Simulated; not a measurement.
# O6K4Si2Li2, a composed functional: a self-consistent calculation at fixed positions

Program: an electronic-structure code (development build), plane waves with its own PAW datasets. The cell is a slab in vacuum. It was generated, and needn't be a real material.

## Input

Lengths are in Å, energies in eV and positions fractional. Keys for the starting density, mixing and convergence are left out.

```yaml
crystal:
  lattice:
    - [5.527672, 0.0, 0.0]
    - [0.530642, 8.568349, 0.0]
    - [0.0, 0.0, 20.83113577]
  atoms:
    - { symbol: O, position: [0.016617, 0.1808, 0.4778715] }
    - { symbol: O, position: [0.492151, 0.929475, 0.40804304] }
    - { symbol: K, position: [0.277909, 0.268052, 0.59195696] }
    - { symbol: Si, position: [0.579819, 0.880777, 0.4648836] }
    - { symbol: Si, position: [0.827838, 0.28767, 0.42978699] }
    - { symbol: Li, position: [0.775371, 0.179308, 0.53270644] }
    - { symbol: Li, position: [0.379799, 0.12325, 0.45241471] }
    - { symbol: K, position: [0.737135, 0.533079, 0.5536008] }
    - { symbol: K, position: [0.095923, 0.896489, 0.55329368] }
    - { symbol: O, position: [0.615915, 0.293702, 0.46014281] }
    - { symbol: O, position: [0.564628, 0.959814, 0.52266696] }
    - { symbol: O, position: [0.783276, 0.741032, 0.46014549] }
    - { symbol: O, position: [0.235908, 0.613318, 0.58644436] }
    - { symbol: K, position: [0.245281, 0.565819, 0.43767735] }
kpoints:
  mp_grid: { grid: [3, 2, 1], shift: [0.5, 0.5, 0.0] }
magnetization:
  spin_polarized: false
scf:
  occupations: { method: fermi_dirac }
  lower_state_search: "off"
hamiltonian:
  pseudopotentials: { kind: paw }
  xc: { exchange: rpbe, correlation: pbe }
efield:
  axis: 3
  dipole_correction: true
  amplitude: 0.258
basis:
  ecutwfc: 420
```

## Result

- Free energy: -11271.7995 eV per cell, -805.1285 eV per atom (its zero depends on the PAW datasets)
- Energy extrapolated to zero smearing: -11271.7316 eV per cell
- Valence electrons: 86
- k-points at the start of the run: 3
- Spin: not polarised

Electrons near each atom are the smooth valence density's integral over a sphere (radii in Å: O 0.95, K 1.40, Si 1.40, Li 1.40). The spheres may overlap, only waves up to 11 Å⁻¹ are summed, and the values aren't ionic charges.

| Atom | Electrons |
|---|---|
| O 1 | 5.79 |
| O 2 | 6.03 |
| K 3 | 7.83 |
| Si 4 | 9.42 |
| Si 5 | 6.62 |
| Li 6 | 3.63 |
| Li 7 | 3.25 |
| K 8 | 7.86 |
| K 9 | 7.87 |
| O 10 | 6.08 |
| O 11 | 6.00 |
| O 12 | 5.77 |
| O 13 | 5.41 |
| K 14 | 7.80 |

Long-wave Fourier components of the smooth valence density, as its integral over the cell times exp(-iG·r), in electrons:

| h k l | d, Å | Re | Im |
|---|---|---|---|
| 0 0 1 | 20.831 | -78.9 | 1.18 |
| 0 0 2 | 10.416 | 59.8 | -1.49 |
| 0 1 0 | 8.568 | 1.85 | -0.32 |
| 0 1 1 | 7.924 | -1.62 | -3.00 |
| 0 1 -1 | 7.924 | -3.08 | 3.53 |
| 0 0 3 | 6.944 | -34.7 | 0.52 |
| 0 1 2 | 6.617 | 3.03 | 4.65 |
| 0 1 -2 | 6.617 | 4.32 | -5.17 |
| 1 0 0 | 5.517 | -5.72 | -1.94 |
| 0 1 3 | 5.395 | -6.08 | -3.39 |
| 0 1 -3 | 5.395 | -4.75 | 4.74 |
| 1 0 1 | 5.333 | 10.2 | 4.16 |
| 1 0 -1 | 5.333 | -0.44 | -3.92 |
| 0 0 4 | 5.208 | 10.5 | 1.53 |

This state isn't known to be the ground state.
